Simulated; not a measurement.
# Cl6B2, r2SCAN: a self-consistent calculation at fixed positions

Program: an electronic-structure code (development build), plane waves with its own PAW datasets. The cell is a known structure type with other elements put in, at an estimated volume. It was generated, and needn't be a real material.

## Input

Lengths are in Å, energies in eV and positions fractional. Keys for the starting density, mixing and convergence are left out.

```yaml
crystal:
  lattice:
    - [6.099964, 0.0, 0.0]
    - [-3.049982, 5.282725, 0.0]
    - [0.0, 0.0, 6.536084]
  atoms:
    - { symbol: Cl, position: [0.3333, 0.0, 0.25] }
    - { symbol: Cl, position: [0.3333, 0.3333, 0.75] }
    - { symbol: Cl, position: [0.0, 0.3333, 0.25] }
    - { symbol: Cl, position: [0.6667, 0.0, 0.75] }
    - { symbol: Cl, position: [0.6667, 0.6667, 0.25] }
    - { symbol: Cl, position: [0.0, 0.6667, 0.75] }
    - { symbol: B, position: [0.3333, 0.6667, 0.25] }
    - { symbol: B, position: [0.6666, 0.3333, 0.75] }
kpoints:
  mp_grid: { grid: [4, 4, 3], shift: [0.0, 0.0, 0.0] }
magnetization:
  spin_polarized: false
scf:
  occupations: { method: fermi_dirac }
  lower_state_search: "off"
hamiltonian:
  pseudopotentials: { kind: paw }
  xc: r2scan
basis:
  ecutwfc: 500
```

## Result

- Free energy: -6818.4714 eV per cell, -852.3089 eV per atom (its zero depends on the PAW datasets)
- Energy extrapolated to zero smearing: -6818.4714 eV per cell
- Valence electrons: 48
- k-points at the start of the run: 20
- Spin: not polarised

Electrons near each atom are the smooth valence density's integral over a sphere (radii in Å: Cl 1.28, B 1.15). The spheres may overlap, only waves up to 11 Å⁻¹ are summed, and the values aren't ionic charges.

| Atom | Electrons |
|---|---|
| Cl 1 | 6.12 |
| Cl 2 | 6.12 |
| Cl 3 | 6.12 |
| Cl 4 | 6.12 |
| Cl 5 | 6.12 |
| Cl 6 | 6.12 |
| B 7 | 2.28 |
| B 8 | 2.28 |

Long-wave Fourier components of the smooth valence density, as its integral over the cell times exp(-iG·r), in electrons:

| h k l | d, Å | Re | Im |
|---|---|---|---|
| 0 1 0 | 5.283 | -1.98 | 0.00 |
| 1 0 0 | 5.283 | -1.98 | 0.00 |
| 1 -1 0 | 5.283 | -1.98 | 0.00 |
| 0 1 1 | 4.109 | 2.86 | 0.00 |
| 0 1 -1 | 4.109 | -2.86 | 0.00 |
| 1 0 1 | 4.109 | -2.86 | 0.00 |
| 1 0 -1 | 4.109 | 2.86 | 0.00 |
| 1 -1 1 | 4.109 | 2.86 | 0.00 |
| 1 -1 -1 | 4.109 | -2.86 | 0.00 |
| 0 0 2 | 3.268 | -25.5 | 0.00 |
| 1 1 0 | 3.050 | -8.54 | 0.00 |
| 1 -2 0 | 3.050 | -8.54 | 0.00 |
| 2 -1 0 | 3.050 | -8.54 | 0.00 |
| 0 1 2 | 2.779 | 1.07 | 0.00 |

This state isn't known to be the ground state.
